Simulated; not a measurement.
# S6Hf4, PBE: a self-consistent calculation at fixed positions

Program: an electronic-structure code (development build), plane waves with its own PAW datasets. The cell is a known structure type with other elements put in, at an estimated volume. It was generated, and needn't be a real material.

## Input

Lengths are in Å, energies in eV and positions fractional. Keys for the starting density, mixing and convergence are left out.

```yaml
crystal:
  lattice:
    - [3.141045, -5.93616, 0.0]
    - [0.0, 3.799097, -5.538137]
    - [4.038758, 5.93616, 0.0]
  atoms:
    - { symbol: S, position: [0.55, 0.75, 0.75] }
    - { symbol: S, position: [0.25, 0.05, 0.75] }
    - { symbol: S, position: [0.95, 0.45, 0.75] }
    - { symbol: S, position: [0.45, 0.25, 0.25] }
    - { symbol: S, position: [0.75, 0.95, 0.25] }
    - { symbol: S, position: [0.05, 0.55, 0.25] }
    - { symbol: Hf, position: [0.35, 0.65, 0.05] }
    - { symbol: Hf, position: [0.15, 0.85, 0.45] }
    - { symbol: Hf, position: [0.65, 0.35, 0.95] }
    - { symbol: Hf, position: [0.85, 0.15, 0.55] }
kpoints:
  mp_grid: { grid: [3, 3, 3], shift: [0.0, 0.0, 0.5] }
magnetization:
  spin_polarized: false
scf:
  occupations: { method: gaussian, width: 0.0825 }
  lower_state_search: "off"
hamiltonian:
  pseudopotentials: { kind: paw }
  xc: pbe
basis:
  ecutwfc: 420
```

## Result

- Free energy: -68310.6445 eV per cell, -6831.0644 eV per atom (its zero depends on the PAW datasets)
- Energy extrapolated to zero smearing: -68310.6315 eV per cell
- Valence electrons: 140
- k-points at the start of the run: 6
- Spin: not polarised

Electrons near each atom are the smooth valence density's integral over a sphere (radii in Å: S 1.32, Hf 1.40). The spheres may overlap, only waves up to 11 Å⁻¹ are summed, and the values aren't ionic charges.

| Atom | Electrons |
|---|---|
| S 1 | 5.41 |
| S 2 | 5.41 |
| S 3 | 5.41 |
| S 4 | 5.41 |
| S 5 | 5.41 |
| S 6 | 5.41 |
| Hf 7 | 23.77 |
| Hf 8 | 23.77 |
| Hf 9 | 23.77 |
| Hf 10 | 23.77 |

Long-wave Fourier components of the smooth valence density, as its integral over the cell times exp(-iG·r), in electrons:

| h k l | d, Å | Re | Im |
|---|---|---|---|
| 0 1 1 | 4.895 | -30.2 | 0.00 |
| 1 0 -1 | 4.895 | -30.2 | 0.00 |
| 1 -1 0 | 4.895 | -30.2 | 0.00 |
| 0 1 -1 | 3.575 | -59.1 | 0.00 |
| 1 0 1 | 3.575 | -59.1 | 0.00 |
| 1 -1 -2 | 3.575 | -59.1 | 0.00 |
| 1 1 0 | 3.358 | 65.1 | 0.00 |
| 1 -2 -1 | 3.358 | 65.1 | 0.00 |
| 2 -1 -1 | 3.358 | 65.1 | 0.00 |
| 0 0 2 | 3.021 | 40.3 | 0.00 |
| 1 1 1 | 2.935 | 12.7 | 0.00 |
| 1 1 -1 | 2.935 | -12.7 | 0.00 |
| 1 -2 0 | 2.935 | 12.7 | 0.00 |
| 1 -2 -2 | 2.935 | -12.7 | 0.00 |

This state isn't known to be the ground state.
